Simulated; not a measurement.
# LiAs, r2SCAN: a self-consistent calculation at fixed positions

Program: an electronic-structure code (development build), plane waves with its own PAW datasets. The cell is a known structure type with other elements put in, then strained and with its atoms displaced. It was generated, and needn't be a real material.

## Input

Lengths are in Å, energies in eV and positions fractional. Keys for the starting density, mixing and convergence are left out.

```yaml
crystal:
  lattice:
    - [0.003712, 2.62936, 2.619017]
    - [2.638384, 0.006735, 2.615994]
    - [2.630633, 2.618585, 0.014487]
  atoms:
    - { symbol: Li, position: [0.528903, 0.489711, 0.42543] }
    - { symbol: As, position: [0.071639, 0.997427, 0.023034] }
kpoints:
  mp_grid: { grid: [6, 6, 6], shift: [0.0, 0.0, 0.0] }
magnetization:
  spin_polarized: false
scf:
  occupations: { method: gaussian, width: 0.0367 }
  lower_state_search: "off"
hamiltonian:
  pseudopotentials: { kind: paw }
  xc: r2scan
basis:
  ecutwfc: 500
```

## Result

- Free energy: -5069.2613 eV per cell, -2534.6306 eV per atom (its zero depends on the PAW datasets)
- Energy extrapolated to zero smearing: -5069.2607 eV per cell
- Valence electrons: 18
- k-points at the start of the run: 112
- Spin: not polarised

Electrons near each atom are the smooth valence density's integral over a sphere (radii in Å: Li 1.40, As 1.40). The spheres may overlap, only waves up to 11 Å⁻¹ are summed, and the values aren't ionic charges.

| Atom | Electrons |
|---|---|
| Li 1 | 3.06 |
| As 2 | 13.83 |

Long-wave Fourier components of the smooth valence density, as the integral over the cell of the density times exp(-iG·r), in electrons:

| h k l | d, Å | Re | Im |
|---|---|---|---|
| 1 1 1 | 3.036 | 6.71 | -6.21 |
| 1 0 0 | 3.030 | 7.24 | -4.06 |
| 0 1 0 | 3.026 | 8.21 | 0.04 |
| 0 0 1 | 3.014 | 8.30 | -2.31 |
| 0 1 1 | 2.633 | 10.5 | -0.29 |
| 1 0 1 | 2.621 | 9.10 | -4.57 |
| 1 1 0 | 2.610 | 9.88 | -3.99 |
| 1 -1 0 | 1.859 | 7.24 | -3.30 |
| 1 2 1 | 1.858 | 6.89 | -2.95 |
| 1 1 2 | 1.856 | 5.91 | -3.34 |
| 2 1 1 | 1.856 | 4.79 | -5.41 |
| 1 0 -1 | 1.849 | 7.41 | -2.83 |
| 0 1 -1 | 1.843 | 7.75 | 0.50 |
| 1 2 2 | 1.588 | 3.36 | -4.60 |

This state isn't known to be the ground state.
